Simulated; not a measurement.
# Ni4In2, PBE: a self-consistent calculation at fixed positions

Program: an electronic-structure code (development build), plane waves with its own PAW datasets. The cell matches entry 1538592 of the Crystallography Open Database, at 1.031 times its volume per atom.

## Input

Lengths are in Å, energies in eV and positions fractional. Keys for the starting density, mixing and convergence are left out.

```yaml
crystal:
  lattice:
    - [2.110966, 3.656301, 0.0]
    - [-2.110966, 3.656301, 0.0]
    - [0.0, 0.0, 5.183713]
  atoms:
    - { symbol: Ni, position: [0.0, 0.0, 0.0] }
    - { symbol: Ni, position: [0.0, 0.0, 0.5] }
    - { symbol: In, position: [0.3333, 0.3334, 0.25] }
    - { symbol: In, position: [0.6666, 0.6667, 0.75] }
    - { symbol: Ni, position: [0.3333, 0.3334, 0.75] }
    - { symbol: Ni, position: [0.6666, 0.6667, 0.25] }
kpoints:
  mp_grid: { grid: [5, 5, 4], shift: [0.0, 0.0, 0.0] }
magnetization:
  spin_polarized: false
scf:
  occupations: { method: gaussian, width: 0.157 }
  lower_state_search: "off"
hamiltonian:
  pseudopotentials: { kind: paw }
  xc: pbe
basis:
  ecutwfc: 420
```

## Result

- Free energy: -34554.5341 eV per cell, -5759.0890 eV per atom (its zero depends on the PAW datasets)
- Energy extrapolated to zero smearing: -34554.5118 eV per cell
- Valence electrons: 98
- k-points at the start of the run: 27
- Spin: not polarised

Electrons near each atom are the smooth valence density's integral over a sphere (radii in Å: Ni 1.38, In 1.40). The spheres may overlap, only waves up to 11 Å⁻¹ are summed, and the values aren't ionic charges.

| Atom | Electrons |
|---|---|
| Ni 1 | 17.67 |
| Ni 2 | 17.67 |
| In 3 | 11.91 |
| In 4 | 11.91 |
| Ni 5 | 17.91 |
| Ni 6 | 17.91 |

Long-wave Fourier components of the smooth valence density, as its integral over the cell times exp(-iG·r), in electrons:

| h k l | d, Å | Re | Im |
|---|---|---|---|
| 1 1 0 | 3.656 | 6.00 | 0.00 |
| 1 0 0 | 3.656 | 5.99 | -0.01 |
| 0 1 0 | 3.656 | 5.99 | 0.01 |
| 1 1 1 | 2.988 | -10.5 | 0.00 |
| 1 1 -1 | 2.988 | 10.5 | 0.00 |
| 0 1 1 | 2.988 | 10.5 | 0.00 |
| 0 1 -1 | 2.988 | -10.5 | 0.00 |
| 1 0 1 | 2.988 | 10.5 | 0.00 |
| 1 0 -1 | 2.988 | -10.5 | 0.00 |
| 0 0 2 | 2.592 | -13.2 | 0.00 |
| 1 1 2 | 2.115 | 38.0 | 0.00 |
| 1 1 -2 | 2.115 | 38.0 | 0.00 |
| 1 0 2 | 2.115 | 38.0 | 0.01 |
| 1 0 -2 | 2.115 | 38.0 | 0.01 |

This state isn't known to be the ground state.
